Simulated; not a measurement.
# Pt3In3Gd3, PBE: a self-consistent calculation at fixed positions

Program: an electronic-structure code (development build), plane waves with its own PAW datasets. The cell is disordered. It was generated, and needn't be a real material.

## Input

Lengths are in Å, energies in eV and positions fractional. Keys for the starting density, mixing and convergence are left out.

```yaml
crystal:
  lattice:
    - [5.584083, 0.549205, -0.111687]
    - [0.367746, 6.147558, 7.5e-05]
    - [0.689167, 0.214504, 5.753758]
  atoms:
    - { symbol: Pt, position: [0.81566, 0.222522, 0.356691] }
    - { symbol: In, position: [0.92495, 0.837323, 0.939273] }
    - { symbol: In, position: [0.72217, 0.475374, 0.684509] }
    - { symbol: In, position: [0.47758, 0.821021, 0.870108] }
    - { symbol: Gd, position: [0.113182, 0.632453, 0.360003] }
    - { symbol: Gd, position: [0.196879, 0.200169, 0.667224] }
    - { symbol: Gd, position: [0.580404, 0.849392, 0.371022] }
    - { symbol: Pt, position: [0.553426, 0.463643, 0.104279] }
    - { symbol: Pt, position: [0.193473, 0.071857, 0.141922] }
kpoints:
  mp_grid: { grid: [3, 3, 3], shift: [0.5, 0.0, 0.0] }
magnetization:
  spin_polarized: false
scf:
  occupations: { method: fermi_dirac }
  lower_state_search: "off"
hamiltonian:
  pseudopotentials: { kind: paw }
  xc: pbe
basis:
  ecutwfc: 420
```

## Result

- Free energy: -82338.2486 eV per cell, -9148.6943 eV per atom (its zero depends on the PAW datasets)
- Energy extrapolated to zero smearing: -82337.0917 eV per cell
- Valence electrons: 147
- k-points at the start of the run: 14
- Spin: not polarised

Electrons near each atom are the smooth valence density's integral over a sphere (radii in Å: Pt 1.40, In 1.40, Gd 1.40). The spheres may overlap, only waves up to 11 Å⁻¹ are summed, and the values aren't ionic charges.

| Atom | Electrons |
|---|---|
| Pt 1 | 17.28 |
| In 2 | 11.68 |
| In 3 | 11.96 |
| In 4 | 12.06 |
| Gd 5 | 16.03 |
| Gd 6 | 16.02 |
| Gd 7 | 16.18 |
| Pt 8 | 17.18 |
| Pt 9 | 17.27 |

Long-wave Fourier components of the smooth valence density, as its integral over the cell times exp(-iG·r), in electrons:

| h k l | d, Å | Re | Im |
|---|---|---|---|
| 0 1 0 | 6.080 | 4.58 | 1.07 |
| 0 0 1 | 5.766 | -1.84 | -21.3 |
| 1 0 0 | 5.517 | -2.91 | 2.20 |
| 1 1 0 | 4.439 | 3.85 | -28.4 |
| 0 1 1 | 4.245 | 6.33 | 6.64 |
| 1 0 1 | 4.193 | -7.18 | -6.72 |
| 0 1 -1 | 4.125 | 4.06 | 11.1 |
| 1 0 -1 | 3.807 | -10.9 | -4.65 |
| 1 -1 0 | 3.805 | 11.0 | -3.85 |
| 1 1 1 | 3.698 | 21.6 | -17.7 |
| 1 1 -1 | 3.361 | 2.25 | 13.0 |
| 1 -1 1 | 3.249 | 30.7 | -3.38 |
| 1 -1 -1 | 3.107 | 18.3 | -29.7 |
| 0 2 0 | 3.040 | -7.57 | 0.78 |

This state isn't known to be the ground state.
